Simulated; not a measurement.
# Ni3Se2Pb2, r2SCAN: a self-consistent calculation at fixed positions

Program: an electronic-structure code (development build), plane waves with its own PAW datasets. The cell matches entry 8104159 of the Crystallography Open Database, at 1.046 times its volume per atom.

## Input

Lengths are in Å, energies in eV and positions fractional. Keys for the starting density, mixing and convergence are left out.

```yaml
crystal:
  lattice:
    - [2.850822, 4.937763, 0.0]
    - [-2.850822, 4.937763, 0.0]
    - [0.0, -3.291842, 4.834017]
  atoms:
    - { symbol: Ni, position: [0.0, 0.0, 0.5] }
    - { symbol: Ni, position: [0.5, 0.0, 0.5] }
    - { symbol: Ni, position: [0.0, 0.5, 0.5] }
    - { symbol: Se, position: [0.2809, 0.2809, 0.8427] }
    - { symbol: Se, position: [0.7191, 0.7191, 0.1573] }
    - { symbol: Pb, position: [0.5, 0.5, 0.5] }
    - { symbol: Pb, position: [0.0, 0.0, 0.0] }
kpoints:
  mp_grid: { grid: [4, 4, 4], shift: [0.0, 0.0, 0.0] }
magnetization:
  spin_polarized: false
scf:
  occupations: { method: fermi_dirac }
  lower_state_search: "off"
hamiltonian:
  pseudopotentials: { kind: paw }
  xc: r2scan
total_charge: -1
basis:
  ecutwfc: 500
```

## Result

- Free energy: -52323.0895 eV per cell, -7474.7271 eV per atom (its zero depends on the PAW datasets)
- Energy extrapolated to zero smearing: -52323.0617 eV per cell
- Valence electrons: 115
- k-points at the start of the run: 13
- Spin: not polarised

Electrons near each atom are the smooth valence density's integral over a sphere (radii in Å: Ni 1.38, Se 1.40, Pb 1.40). The spheres may overlap, only waves up to 11 Å⁻¹ are summed, and the values aren't ionic charges.

| Atom | Electrons |
|---|---|
| Ni 1 | 17.77 |
| Ni 2 | 17.77 |
| Ni 3 | 17.77 |
| Se 4 | 15.30 |
| Se 5 | 15.30 |
| Pb 6 | 12.08 |
| Pb 7 | 12.01 |

Long-wave Fourier components of the smooth valence density, as its integral over the cell times exp(-iG·r), in electrons:

| h k l | d, Å | Re | Im |
|---|---|---|---|
| 0 0 1 | 4.834 | -33.2 | 0.00 |
| 0 1 0 | 4.674 | 10.8 | 0.00 |
| 1 0 0 | 4.674 | 10.8 | 0.00 |
| 1 1 -1 | 4.674 | 10.8 | 0.00 |
| 0 1 -1 | 4.081 | -19.7 | 0.00 |
| 1 0 -1 | 4.081 | -19.7 | 0.00 |
| 1 1 0 | 4.081 | -19.7 | 0.00 |
| 0 1 1 | 2.922 | 16.3 | 0.00 |
| 1 0 1 | 2.922 | 16.3 | 0.00 |
| 1 1 -2 | 2.922 | 16.3 | 0.00 |
| 1 -1 0 | 2.851 | 21.8 | 0.00 |
| 1 2 -1 | 2.851 | 21.8 | 0.00 |
| 2 1 -1 | 2.851 | 21.8 | 0.00 |
| 0 1 -2 | 2.501 | -3.63 | 0.00 |

This state isn't known to be the ground state.
